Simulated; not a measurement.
# Li3GdSn2, PBE: a self-consistent calculation at fixed positions

Program: an electronic-structure code (development build), plane waves with its own PAW datasets. The cell is a known structure type with other elements put in, then strained and with its atoms displaced. It was generated, and needn't be a real material.

## Input

Lengths are in Å, energies in eV and positions fractional. Keys for the starting density, mixing and convergence are left out.

```yaml
crystal:
  lattice:
    - [4.51357, -0.004683, -0.011734]
    - [-2.26084, 3.908225, 0.003102]
    - [-0.018617, -0.005065, 7.135998]
  atoms:
    - { symbol: Li, position: [0.384557, 0.695224, 0.661445] }
    - { symbol: Li, position: [0.666465, 0.303932, 0.36647] }
    - { symbol: Li, position: [0.047371, 0.055388, 0.495389] }
    - { symbol: Gd, position: [0.099786, 0.042957, 0.025199] }
    - { symbol: Sn, position: [0.321394, 0.655514, 0.242405] }
    - { symbol: Sn, position: [0.702376, 0.399243, 0.750346] }
kpoints:
  mp_grid: { grid: [5, 5, 3], shift: [0.0, 0.0, 0.5] }
magnetization:
  spin_polarized: false
scf:
  occupations: { method: fermi_dirac }
  lower_state_search: "off"
hamiltonian:
  pseudopotentials: { kind: paw }
  xc: pbe
basis:
  ecutwfc: 420
```

## Result

- Free energy: -21989.7704 eV per cell, -3664.9617 eV per atom (its zero depends on the PAW datasets)
- Energy extrapolated to zero smearing: -21989.3308 eV per cell
- Valence electrons: 55
- k-points at the start of the run: 38
- Spin: not polarised

Electrons near each atom are the smooth valence density's integral over a sphere (radii in Å: Li 1.40, Gd 1.40, Sn 1.40). The spheres may overlap, only waves up to 11 Å⁻¹ are summed, and the values aren't ionic charges.

| Atom | Electrons |
|---|---|
| Li 1 | 2.86 |
| Li 2 | 2.87 |
| Li 3 | 2.65 |
| Gd 4 | 15.88 |
| Sn 5 | 12.41 |
| Sn 6 | 12.33 |

Long-wave Fourier components of the smooth valence density, as its integral over the cell times exp(-iG·r), in electrons:

| h k l | d, Å | Re | Im |
|---|---|---|---|
| 0 0 1 | 7.136 | 10.6 | -2.32 |
| 1 -1 0 | 3.912 | 3.55 | -4.81 |
| 0 1 0 | 3.906 | -0.81 | -1.78 |
| 1 0 0 | 3.905 | 2.37 | -7.15 |
| 0 0 2 | 3.568 | -6.46 | -4.29 |
| 1 -1 -1 | 3.436 | -3.26 | -3.91 |
| 1 0 -1 | 3.433 | 24.3 | -6.19 |
| 0 1 -1 | 3.428 | 0.38 | 2.40 |
| 1 -1 1 | 3.425 | 22.8 | -3.53 |
| 0 1 1 | 3.424 | 19.0 | -5.90 |
| 1 0 1 | 3.418 | -6.89 | -7.81 |
| 1 -1 -2 | 2.641 | 14.0 | -0.18 |
| 1 0 -2 | 2.641 | 19.6 | -4.02 |
| 0 1 -2 | 2.636 | 17.3 | -2.76 |

This state isn't known to be the ground state.
